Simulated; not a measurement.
# Ni6C2, PBE: a self-consistent calculation at fixed positions

Program: an electronic-structure code (development build), plane waves with its own PAW datasets. The cell matches entry 1528750 of the Crystallography Open Database, at 0.976 times its volume per atom.

## Input

Lengths are in Å, energies in eV and positions fractional. Keys for the starting density, mixing and convergence are left out.

```yaml
crystal:
  lattice:
    - [2.25774588, 1.30351229, 4.27119107]
    - [-2.25774588, 1.30351229, 4.27119107]
    - [0.0, -2.60702458, 4.27119107]
  atoms:
    - { symbol: Ni, position: [0.5833, 0.9167, 0.25], spin: 2, spin_axis: [-0.2418, 0.96943, 0.04162] }
    - { symbol: Ni, position: [0.25, 0.5833, 0.9167], spin: 2, spin_axis: [-0.33422, -0.16564, 0.92782] }
    - { symbol: Ni, position: [0.9167, 0.25, 0.5833], spin: 2, spin_axis: [-0.3923, -0.88184, 0.26166] }
    - { symbol: Ni, position: [0.4167, 0.0833, 0.75], spin: 2, spin_axis: [0.35414, -0.89621, -0.26721] }
    - { symbol: Ni, position: [0.75, 0.4167, 0.0833], spin: 2, spin_axis: [0.28169, 0.91648, -0.2841] }
    - { symbol: Ni, position: [0.0833, 0.75, 0.4167], spin: 2, spin_axis: [0.41895, -0.86637, 0.27183] }
    - { symbol: C, position: [0.0, 0.0, 0.0] }
    - { symbol: C, position: [0.5, 0.5, 0.5] }
kpoints:
  mp_grid: { grid: [5, 5, 5], shift: [0.5, 0.5, 0.5] }
magnetization:
  noncollinear: true
  spin_orbit: false
scf:
  occupations: { method: fermi_dirac }
hamiltonian:
  pseudopotentials: { kind: paw }
  xc: pbe
basis:
  ecutwfc: 420
```

## Result

- Free energy: -35539.6481 eV per cell, -4442.4560 eV per atom (its zero depends on the PAW datasets)
- Energy extrapolated to zero smearing: -35539.5623 eV per cell
- Valence electrons: 116
- k-points at the start of the run: 125
- Spin: spinor wavefunctions, with every site's spin moment under 0.01 μB

Electrons near each atom are the smooth valence density's integral over a sphere (radii in Å: Ni 1.38, C 1.06). The spheres may overlap, only waves up to 11 Å⁻¹ are summed, and the values aren't ionic charges.

| Atom | Electrons |
|---|---|
| Ni 1 | 18.49 |
| Ni 2 | 18.49 |
| Ni 3 | 18.49 |
| Ni 4 | 18.49 |
| Ni 5 | 18.49 |
| Ni 6 | 18.49 |
| C 7 | 4.42 |
| C 8 | 4.42 |

Long-wave Fourier components of the smooth valence density, as its integral over the cell times exp(-iG·r), in electrons:

| h k l | d, Å | Re | Im |
|---|---|---|---|
| 1 1 0 | 3.338 | 5.11 | 0.00 |
| 0 1 1 | 3.338 | 5.11 | 0.00 |
| 1 0 1 | 3.338 | 5.11 | 0.00 |
| 1 1 2 | 2.478 | 3.54 | 0.00 |
| 1 2 1 | 2.478 | 3.54 | 0.00 |
| 2 1 1 | 2.478 | 3.54 | 0.00 |
| 0 1 -1 | 2.258 | -31.3 | 0.00 |
| 1 0 -1 | 2.258 | -31.3 | 0.00 |
| 1 -1 0 | 2.258 | -31.3 | 0.00 |
| 2 2 2 | 2.136 | -63.3 | 0.00 |
| 1 2 0 | 1.996 | -54.3 | 0.00 |
| 2 1 0 | 1.996 | 54.3 | 0.00 |
| 0 1 2 | 1.996 | -54.3 | 0.00 |
| 1 0 2 | 1.996 | 54.3 | 0.00 |

This state isn't known to be the ground state.
